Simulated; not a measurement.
# Br8Ag8, PBE: a self-consistent calculation at fixed positions

Program: an electronic-structure code (development build), plane waves with its own PAW datasets. The cell is a slab in vacuum. It was generated, and needn't be a real material.

## Input

Lengths are in Å, energies in eV and positions fractional. Keys for the starting density, mixing and convergence are left out.

```yaml
crystal:
  lattice:
    - [4.105052, 0.0, 0.0]
    - [2.077868, -3.588667, 0.0]
    - [0.0, 0.0, 34.327013]
  atoms:
    - { symbol: Br, position: [0.863179, 0.650054, 0.067293] }
    - { symbol: Br, position: [0.176137, 0.125596, 0.166029] }
    - { symbol: Br, position: [0.493268, 0.377098, 0.261999] }
    - { symbol: Br, position: [0.825208, 0.789967, 0.361961] }
    - { symbol: Br, position: [0.031385, 0.237962, 0.459411] }
    - { symbol: Br, position: [0.452838, 0.431465, 0.548798] }
    - { symbol: Br, position: [0.885467, 0.779802, 0.642672] }
    - { symbol: Br, position: [0.125512, 0.192776, 0.747141] }
    - { symbol: Ag, position: [0.108877, 0.152022, 0.021001] }
    - { symbol: Ag, position: [0.3443, 0.406161, 0.119926] }
    - { symbol: Ag, position: [0.805165, 0.755032, 0.220905] }
    - { symbol: Ag, position: [0.005702, 0.191926, 0.326697] }
    - { symbol: Ag, position: [0.43298, 0.498584, 0.408062] }
    - { symbol: Ag, position: [0.819228, 0.859505, 0.505758] }
    - { symbol: Ag, position: [0.092671, 0.16889, 0.599624] }
    - { symbol: Ag, position: [0.40085, 0.65323, 0.701573] }
kpoints:
  mp_grid: { grid: [5, 5, 1], shift: [0.5, 0.0, 0.0] }
magnetization:
  spin_polarized: false
scf:
  occupations: { method: fermi_dirac }
  lower_state_search: "off"
hamiltonian:
  pseudopotentials: { kind: paw }
  xc: pbe
basis:
  ecutwfc: 420
```

## Result

- Free energy: -82991.7634 eV per cell, -5186.9852 eV per atom (its zero depends on the PAW datasets)
- Energy extrapolated to zero smearing: -82991.7049 eV per cell
- Valence electrons: 208
- k-points at the start of the run: 13
- Spin: not polarised

Electrons near each atom are the smooth valence density's integral over a sphere (radii in Å: Br 1.40, Ag 1.40). The spheres may overlap, only waves up to 11 Å⁻¹ are summed, and the values aren't ionic charges.

| Atom | Electrons |
|---|---|
| Br 1 | 6.19 |
| Br 2 | 6.24 |
| Br 3 | 6.08 |
| Br 4 | 6.23 |
| Br 5 | 6.09 |
| Br 6 | 6.13 |
| Br 7 | 6.09 |
| Br 8 | 6.01 |
| Ag 9 | 17.91 |
| Ag 10 | 18.15 |
| Ag 11 | 17.89 |
| Ag 12 | 18.02 |
| Ag 13 | 17.89 |
| Ag 14 | 17.99 |
| Ag 15 | 17.92 |
| Ag 16 | 17.88 |

Long-wave Fourier components of the smooth valence density, as its integral over the cell times exp(-iG·r), in electrons:

| h k l | d, Å | Re | Im |
|---|---|---|---|
| 0 0 1 | 34.327 | -41.6 | -39.7 |
| 0 0 2 | 17.163 | 4.26 | -38.4 |
| 0 0 3 | 11.442 | 18.6 | -19.5 |
| 0 0 4 | 8.582 | 4.39 | -1.52 |
| 0 0 5 | 6.865 | 0.23 | 2.12 |
| 0 0 6 | 5.721 | 3.41 | -23.2 |
| 0 0 7 | 4.904 | 7.12 | -5.90 |
| 0 0 8 | 4.291 | 21.1 | 16.2 |
| 0 0 9 | 3.814 | 4.93 | -17.2 |
| 0 1 0 | 3.589 | -6.84 | -12.2 |
| 1 1 0 | 3.574 | 3.19 | -7.65 |
| 0 1 1 | 3.569 | -11.3 | -2.77 |
| 0 1 -1 | 3.569 | 8.10 | -18.4 |
| 1 1 1 | 3.555 | 0.77 | 8.46 |

This state isn't known to be the ground state.
